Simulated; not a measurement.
# Al2Cd2, PBE with spin-orbit coupling: a self-consistent calculation at fixed positions

Program: an electronic-structure code (development build), plane waves with its own PAW datasets. The cell is a known structure type with other elements put in, at an estimated volume. It was generated, and needn't be a real material.

## Input

Lengths are in Å, energies in eV and positions fractional. Keys for the starting density, mixing and convergence are left out.

```yaml
crystal:
  lattice:
    - [2.141901, 3.709879, 0.0]
    - [-2.141901, 3.709879, 0.0]
    - [0.0, 0.0, 6.905945]
  atoms:
    - { symbol: Al, position: [0.3333, 0.3334, 0.382] }
    - { symbol: Al, position: [0.6666, 0.6667, 0.882] }
    - { symbol: Cd, position: [0.3333, 0.3334, 0.0] }
    - { symbol: Cd, position: [0.6666, 0.6667, 0.5] }
kpoints:
  mp_grid: { grid: [5, 5, 3], shift: [0.0, 0.0, 0.5] }
magnetization:
  noncollinear: true
  spin_orbit: true
scf:
  occupations: { method: fermi_dirac, width: 0.0238 }
hamiltonian:
  pseudopotentials: { kind: paw_fr }
  xc: pbe
basis:
  ecutwfc: 420
```

## Result

- Free energy: -17586.7374 eV per cell, -4396.6843 eV per atom (its zero depends on the PAW datasets)
- Energy extrapolated to zero smearing: -17586.7362 eV per cell
- Valence electrons: 46
- k-points at the start of the run: 18
- Spin: spinor wavefunctions, with every site's spin moment under 0.01 μB

Electrons near each atom are the smooth valence density's integral over a sphere (radii in Å: Al 1.40, Cd 1.40). The spheres may overlap, only waves up to 11 Å⁻¹ are summed, and the values aren't ionic charges.

| Atom | Electrons |
|---|---|
| Al 1 | 1.97 |
| Al 2 | 1.97 |
| Cd 3 | 18.89 |
| Cd 4 | 18.89 |

Long-wave Fourier components of the smooth valence density, as its integral over the cell times exp(-iG·r), in electrons:

| h k l | d, Å | Re | Im |
|---|---|---|---|
| 0 1 0 | 3.710 | -16.1 | 0.01 |
| 1 0 0 | 3.710 | -16.1 | -0.01 |
| 1 1 0 | 3.710 | -16.1 | 0.00 |
| 0 0 2 | 3.453 | 29.4 | 1.49 |
| 0 1 1 | 3.268 | -0.74 | -23.7 |
| 0 1 -1 | 3.268 | 0.73 | -23.7 |
| 1 0 1 | 3.268 | -0.73 | -23.7 |
| 1 0 -1 | 3.268 | 0.74 | -23.7 |
| 1 1 1 | 3.268 | 0.74 | 23.7 |
| 1 1 -1 | 3.268 | -0.74 | 23.7 |
| 0 1 2 | 2.528 | -11.8 | -0.15 |
| 0 1 -2 | 2.528 | -11.8 | 0.16 |
| 1 0 2 | 2.528 | -11.8 | -0.16 |
| 1 0 -2 | 2.528 | -11.8 | 0.15 |

This state isn't known to be the ground state.
